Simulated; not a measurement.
# O4Rh2, r2SCAN with spin-orbit coupling: a self-consistent calculation at fixed positions

Program: an electronic-structure code (development build), plane waves with its own PAW datasets. The cell matches entry 1538934 of the Crystallography Open Database, at 1.015 times its volume per atom.

## Input

Lengths are in Å, energies in eV and positions fractional. Keys for the starting density, mixing and convergence are left out.

```yaml
crystal:
  lattice:
    - [4.51166, 0.0, 0.0]
    - [0.0, 4.51166, 0.0]
    - [0.0, 0.0, 3.105598]
  atoms:
    - { symbol: O, position: [0.307, 0.307, 0.0] }
    - { symbol: O, position: [0.193, 0.807, 0.5] }
    - { symbol: O, position: [0.693, 0.693, 0.0] }
    - { symbol: O, position: [0.807, 0.193, 0.5] }
    - { symbol: Rh, position: [0.0, 0.0, 0.0] }
    - { symbol: Rh, position: [0.5, 0.5, 0.5] }
kpoints:
  mp_grid: { grid: [4, 4, 6], shift: [0.0, 0.0, 0.5] }
magnetization:
  noncollinear: true
  spin_orbit: true
scf:
  occupations: { method: fermi_dirac }
hamiltonian:
  pseudopotentials: { kind: paw_fr }
  xc: r2scan
basis:
  ecutwfc: 500
```

## Result

- Free energy: -15086.4235 eV per cell, -2514.4039 eV per atom (its zero depends on the PAW datasets)
- Energy extrapolated to zero smearing: -15086.3665 eV per cell
- Valence electrons: 58
- k-points at the start of the run: 18
- Spin: spinor wavefunctions, with every site's spin moment under 0.01 μB

Electrons near each atom are the smooth valence density's integral over a sphere (radii in Å: O 0.95, Rh 1.40). The spheres may overlap, only waves up to 11 Å⁻¹ are summed, and the values aren't ionic charges.

| Atom | Electrons |
|---|---|
| O 1 | 5.72 |
| O 2 | 5.72 |
| O 3 | 5.72 |
| O 4 | 5.72 |
| Rh 5 | 16.88 |
| Rh 6 | 16.88 |

Long-wave Fourier components of the smooth valence density, as its integral over the cell times exp(-iG·r), in electrons:

| h k l | d, Å | Re | Im |
|---|---|---|---|
| 1 1 0 | 3.190 | 24.1 | 0.00 |
| 1 -1 0 | 3.190 | 24.1 | 0.00 |
| 0 1 1 | 2.558 | 12.6 | 0.00 |
| 0 1 -1 | 2.558 | 12.6 | 0.00 |
| 1 0 1 | 2.558 | 12.6 | 0.00 |
| 1 0 -1 | 2.558 | 12.6 | 0.00 |
| 0 2 0 | 2.256 | 5.35 | 0.00 |
| 2 0 0 | 2.256 | 5.35 | 0.00 |
| 1 1 1 | 2.225 | -12.0 | 0.00 |
| 1 1 -1 | 2.225 | -12.0 | 0.00 |
| 1 -1 1 | 2.225 | 12.0 | 0.00 |
| 1 -1 -1 | 2.225 | 12.0 | 0.00 |
| 1 2 0 | 2.018 | 7.52 | 0.00 |
| 1 -2 0 | 2.018 | -7.52 | 0.00 |

This state isn't known to be the ground state.
